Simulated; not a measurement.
# VRb2F6, PBEsol +U: a self-consistent calculation at fixed positions

Program: an electronic-structure code (development build), plane waves with its own PAW datasets. The cell is a known structure type with other elements put in, at an estimated volume. It was generated, and needn't be a real material.

## Input

Lengths are in Å, energies in eV and positions fractional. Keys for the starting density, mixing and convergence are left out.

```yaml
crystal:
  lattice:
    - [0.0, 4.32291651, 4.32291651]
    - [4.32291651, 0.0, 4.32291651]
    - [4.32291651, 4.32291651, 0.0]
  symmetry: { detect: false, time_reversal: true }
  atoms:
    - { symbol: V, position: [0.0, 0.0, 0.0], spin: 2.0 }
    - { symbol: Rb, position: [0.25, 0.25, 0.25] }
    - { symbol: Rb, position: [0.75, 0.75, 0.75] }
    - { symbol: F, position: [0.76, 0.24, 0.24] }
    - { symbol: F, position: [0.24, 0.76, 0.24] }
    - { symbol: F, position: [0.24, 0.76, 0.76] }
    - { symbol: F, position: [0.76, 0.24, 0.76] }
    - { symbol: F, position: [0.24, 0.24, 0.76] }
    - { symbol: F, position: [0.76, 0.76, 0.24] }
kpoints:
  mp_grid: { grid: [4, 4, 4], shift: [0.0, 0.0, 0.0] }
magnetization:
  spin_polarized: true
scf:
  occupations: { method: tetrahedron }
  lower_state_search: "off"
hamiltonian:
  pseudopotentials: { kind: paw }
  xc: pbesol
  hubbard:
    projectors: all-electron-ortho-atomic
    sites:
      - { l: d, u_eff: 3.39, site: 0 }
      - { l: p, u_eff: 0.0, site: 3 }
      - { l: p, u_eff: 0.0, site: 4 }
      - { l: p, u_eff: 0.0, site: 5 }
      - { l: p, u_eff: 0.0, site: 6 }
      - { l: p, u_eff: 0.0, site: 7 }
      - { l: p, u_eff: 0.0, site: 8 }
    v: [{ species: [V, F], l: [d, p], v: 1.15, r_cut: 2.49 }]
basis:
  ecutwfc: 420
```

## Result

- Free energy: -14128.1264 eV per cell, -1569.7918 eV per atom (its zero depends on the PAW datasets)
- Valence electrons: 73
- k-points at the start of the run: 36
- Spin: collinear
- Total spin moment of the cell: about 1.0 μB

Electrons near each atom are the smooth valence density's integral over a sphere (radii in Å: V 1.40, Rb 1.40, F 0.96). The spheres may overlap, only waves up to 11 Å⁻¹ are summed, and the values aren't ionic charges. The spin moments are the program's own, from other spheres that don't overlap.

| Atom | Electrons | Spin moment, μB |
|---|---|---|
| V 1 | 11.96 | 0.91 |
| Rb 2 | 7.44 | 0.00 |
| Rb 3 | 7.44 | 0.00 |
| F 4 | 6.60 | -0.02 |
| F 5 | 6.61 | 0.00 |
| F 6 | 6.60 | -0.02 |
| F 7 | 6.61 | 0.00 |
| F 8 | 6.60 | -0.02 |
| F 9 | 6.60 | -0.02 |

Long-wave Fourier components of the smooth valence density, as its integral over the cell times exp(-iG·r), in electrons:

| h k l | d, Å | Re | Im |
|---|---|---|---|
| 0 0 1 | 4.992 | 12.8 | 0.00 |
| 0 1 0 | 4.992 | 12.8 | 0.00 |
| 1 0 0 | 4.992 | 12.8 | 0.00 |
| 1 1 1 | 4.992 | 12.8 | 0.00 |
| 0 1 1 | 4.323 | 10.7 | 0.00 |
| 1 0 1 | 4.323 | 10.6 | 0.00 |
| 1 1 0 | 4.323 | 10.7 | 0.00 |
| 0 1 -1 | 3.057 | 5.82 | 0.00 |
| 1 0 -1 | 3.057 | 5.95 | 0.00 |
| 1 1 2 | 3.057 | 5.83 | 0.00 |
| 1 -1 0 | 3.057 | 5.82 | 0.00 |
| 1 2 1 | 3.057 | 5.79 | 0.00 |
| 2 1 1 | 3.057 | 5.82 | 0.00 |
| 0 1 2 | 2.607 | 6.68 | 0.00 |

This state isn't known to be the ground state.
